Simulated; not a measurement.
# Na4HgP2Ni4H, PBE: a self-consistent calculation at fixed positions

Program: an electronic-structure code (development build), plane waves with its own PAW datasets. The cell is a stack of two films. It was generated, and needn't be a real material.

## Input

Lengths are in Å, energies in eV and positions fractional. Keys for the starting density, mixing and convergence are left out.

```yaml
crystal:
  lattice:
    - [4.637514, 0.026065, -0.01233]
    - [-1.923665, 3.674756, 0.01647]
    - [-0.039462, 0.044832, 15.075921]
  atoms:
    - { symbol: Na, position: [0.012543, 0.41838, 0.096437] }
    - { symbol: Na, position: [0.365228, 0.062858, 0.655204] }
    - { symbol: Hg, position: [0.693136, 0.737512, 0.362958] }
    - { symbol: P, position: [0.674471, 0.751037, 0.576792] }
    - { symbol: P, position: [0.683612, 0.721271, 0.157723] }
    - { symbol: Na, position: [0.992308, 0.391901, 0.521897] }
    - { symbol: Na, position: [0.352683, 0.05854, 0.22406] }
    - { symbol: Ni, position: [0.072359, 0.656693, 0.95474] }
    - { symbol: Ni, position: [0.273201, 0.238949, 0.881036] }
    - { symbol: Ni, position: [0.875966, 0.543507, 0.833084] }
    - { symbol: Ni, position: [0.671082, 0.926466, 0.914262] }
    - { symbol: H, position: [0.454104, 0.831054, 0.797672] }
kpoints:
  mp_grid: { grid: [5, 5, 2], shift: [0.0, 0.0, 0.0] }
magnetization:
  spin_polarized: false
scf:
  occupations: { method: methfessel_paxton, width: 0.1283 }
  lower_state_search: "off"
hamiltonian:
  pseudopotentials: { kind: paw }
  xc: pbe
basis:
  ecutwfc: 420
```

## Result

- Free energy: -44639.2303 eV per cell, -3719.9359 eV per atom (its zero depends on the PAW datasets)
- Energy extrapolated to zero smearing: -44639.2281 eV per cell
- Valence electrons: 139
- k-points at the start of the run: 26
- Spin: not polarised

Electrons near each atom are the smooth valence density's integral over a sphere (radii in Å: Na 1.40, Hg 1.40, P 1.39, Ni 1.38, H 0.66). The spheres may overlap, only waves up to 11 Å⁻¹ are summed, and the values aren't ionic charges.

| Atom | Electrons |
|---|---|
| Na 1 | 8.51 |
| Na 2 | 8.32 |
| Hg 3 | 18.47 |
| P 4 | 4.23 |
| P 5 | 4.23 |
| Na 6 | 8.43 |
| Na 7 | 8.38 |
| Ni 8 | 17.76 |
| Ni 9 | 17.36 |
| Ni 10 | 17.62 |
| Ni 11 | 17.39 |
| H 12 | 0.50 |

Long-wave Fourier components of the smooth valence density, as its integral over the cell times exp(-iG·r), in electrons:

| h k l | d, Å | Re | Im |
|---|---|---|---|
| 0 0 1 | 15.076 | 35.1 | 20.7 |
| 0 0 2 | 7.538 | 12.5 | 46.5 |
| 0 0 3 | 5.025 | -12.1 | 38.8 |
| 1 0 0 | 4.121 | 11.8 | 10.3 |
| 1 0 -1 | 3.977 | 8.79 | -18.3 |
| 1 0 1 | 3.973 | 21.6 | -0.62 |
| 0 0 4 | 3.769 | -39.4 | 10.5 |
| 1 -1 0 | 3.724 | -3.74 | -7.79 |
| 0 1 0 | 3.686 | -7.84 | 15.0 |
| 1 -1 -1 | 3.622 | -24.3 | 5.15 |
| 1 0 -2 | 3.619 | 37.4 | -1.20 |
| 1 0 2 | 3.613 | -0.17 | 1.99 |
| 1 -1 1 | 3.609 | -2.99 | -14.3 |
| 0 1 1 | 3.585 | 4.65 | -2.58 |

This state isn't known to be the ground state.
